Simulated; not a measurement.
# IrCl2, r2SCAN: a self-consistent calculation at fixed positions

Program: an electronic-structure code (development build), plane waves with its own PAW datasets. The cell is a known structure type with other elements put in, at an estimated volume. It was generated, and needn't be a real material.

## Input

Lengths are in Å, energies in eV and positions fractional. Keys for the starting density, mixing and convergence are left out.

```yaml
crystal:
  lattice:
    - [3.651986, 0.0, 0.0]
    - [-1.825993, 3.162715, 0.0]
    - [0.0, 0.0, 6.000375]
  atoms:
    - { symbol: Ir, position: [0.0, 0.0, 0.0] }
    - { symbol: Cl, position: [0.33333, 0.66667, 0.25] }
    - { symbol: Cl, position: [0.66667, 0.33333, 0.75] }
kpoints:
  mp_grid: { grid: [6, 6, 3], shift: [0.0, 0.0, 0.5] }
magnetization:
  spin_polarized: false
scf:
  occupations: { method: fermi_dirac }
  lower_state_search: "off"
hamiltonian:
  pseudopotentials: { kind: paw }
  xc: r2scan
basis:
  ecutwfc: 500
```

## Result

- Free energy: -14115.3869 eV per cell, -4705.1290 eV per atom (its zero depends on the PAW datasets)
- Energy extrapolated to zero smearing: -14115.3085 eV per cell
- Valence electrons: 31
- k-points at the start of the run: 17
- Spin: not polarised

Electrons near each atom are the smooth valence density's integral over a sphere (radii in Å: Ir 1.40, Cl 1.28). The spheres may overlap, only waves up to 11 Å⁻¹ are summed, and the values aren't ionic charges.

| Atom | Electrons |
|---|---|
| Ir 1 | 15.58 |
| Cl 2 | 6.17 |
| Cl 3 | 6.17 |

Long-wave Fourier components of the smooth valence density, as its integral over the cell times exp(-iG·r), in electrons:

| h k l | d, Å | Re | Im |
|---|---|---|---|
| 0 0 1 | 6.000 | 14.6 | 0.00 |
| 0 1 0 | 3.163 | 6.73 | 0.00 |
| 1 0 0 | 3.163 | 6.73 | 0.00 |
| 1 -1 0 | 3.163 | 6.73 | 0.00 |
| 0 0 2 | 3.000 | 3.10 | 0.00 |
| 0 1 1 | 2.798 | 14.6 | 0.00 |
| 0 1 -1 | 2.798 | 3.90 | 0.00 |
| 1 0 1 | 2.798 | 3.90 | 0.00 |
| 1 0 -1 | 2.798 | 14.6 | 0.00 |
| 1 -1 1 | 2.798 | 14.6 | 0.00 |
| 1 -1 -1 | 2.798 | 3.90 | 0.00 |
| 0 1 2 | 2.177 | 8.43 | 0.00 |
| 0 1 -2 | 2.177 | 8.46 | 0.00 |
| 1 0 2 | 2.177 | 8.46 | 0.00 |

This state isn't known to be the ground state.
